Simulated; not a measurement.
# InDyPd2, PBE +U: a self-consistent calculation at fixed positions

Program: an electronic-structure code (development build), plane waves with its own PAW datasets. The cell is a known structure type with other elements put in, then strained and with its atoms displaced. It was generated, and needn't be a real material.

## Input

Lengths are in Å, energies in eV and positions fractional. Keys for the starting density, mixing and convergence are left out.

```yaml
crystal:
  lattice:
    - [0.054121, 3.325115, 3.183379]
    - [3.22557, 0.067365, 3.170135]
    - [3.269078, 3.355379, 0.023857]
  atoms:
    - { symbol: In, position: [0.976763, 0.9801, 0.042758] }
    - { symbol: Dy, position: [0.487142, 0.505401, 0.531703] }
    - { symbol: Pd, position: [0.246448, 0.240996, 0.264155] }
    - { symbol: Pd, position: [0.725532, 0.773023, 0.762858] }
  symmetry: { detect: false, time_reversal: true }
kpoints:
  mp_grid: { grid: [5, 5, 5], shift: [0.5, 0.5, 0.5] }
magnetization:
  spin_polarized: true
scf:
  occupations: { method: fermi_dirac, width: 0.1479 }
  lower_state_search: "off"
hamiltonian:
  pseudopotentials: { kind: paw }
  xc: pbe
  hubbard:
    projectors: all-electron-ortho-atomic
    sites:
      - { species: Dy, l: f, u: 7.1, j: 0.75 }
      - { species: Pd, l: d, u: 2.81, j: 0.97 }
basis:
  ecutwfc: 420
```

## Result

- Free energy: -30149.7921 eV per cell, -7537.4480 eV per atom (its zero depends on the PAW datasets)
- Energy extrapolated to zero smearing: -30149.7201 eV per cell
- Valence electrons: 69
- k-points at the start of the run: 63
- Spin: collinear
- Total spin moment of the cell: about 5.2 μB

Electrons near each atom are the smooth valence density's integral over a sphere (radii in Å: In 1.40, Dy 1.40, Pd 1.40). The spheres may overlap, only waves up to 11 Å⁻¹ are summed, and the values aren't ionic charges. The spin moments are the program's own, from other spheres that don't overlap.

| Atom | Electrons | Spin moment, μB |
|---|---|---|
| In 1 | 11.75 | 0.00 |
| Dy 2 | 18.02 | 5.02 |
| Pd 3 | 17.58 | 0.01 |
| Pd 4 | 17.57 | 0.01 |

Long-wave Fourier components of the smooth valence density, as its integral over the cell times exp(-iG·r), in electrons:

| h k l | d, Å | Re | Im |
|---|---|---|---|
| 1 1 1 | 3.783 | -6.14 | 2.26 |
| 0 0 1 | 3.746 | -5.59 | 0.48 |
| 1 0 0 | 3.702 | -7.23 | -0.01 |
| 0 1 0 | 3.682 | -2.76 | 1.47 |
| 1 0 1 | 3.305 | -3.66 | -2.67 |
| 0 1 1 | 3.219 | -3.64 | -1.03 |
| 1 1 0 | 3.165 | -3.75 | 1.67 |
| 1 1 2 | 2.341 | 33.2 | -7.29 |
| 2 1 1 | 2.299 | 33.4 | 0.98 |
| 0 1 -1 | 2.273 | 32.4 | 4.47 |
| 1 -1 0 | 2.272 | 32.6 | 3.53 |
| 1 2 1 | 2.260 | 32.4 | -2.57 |
| 1 0 -1 | 2.253 | 31.6 | 7.91 |
| 2 1 2 | 2.004 | -4.09 | 1.73 |

This state isn't known to be the ground state. An open f shell has many self-consistent states, and a run often ends in a higher one.
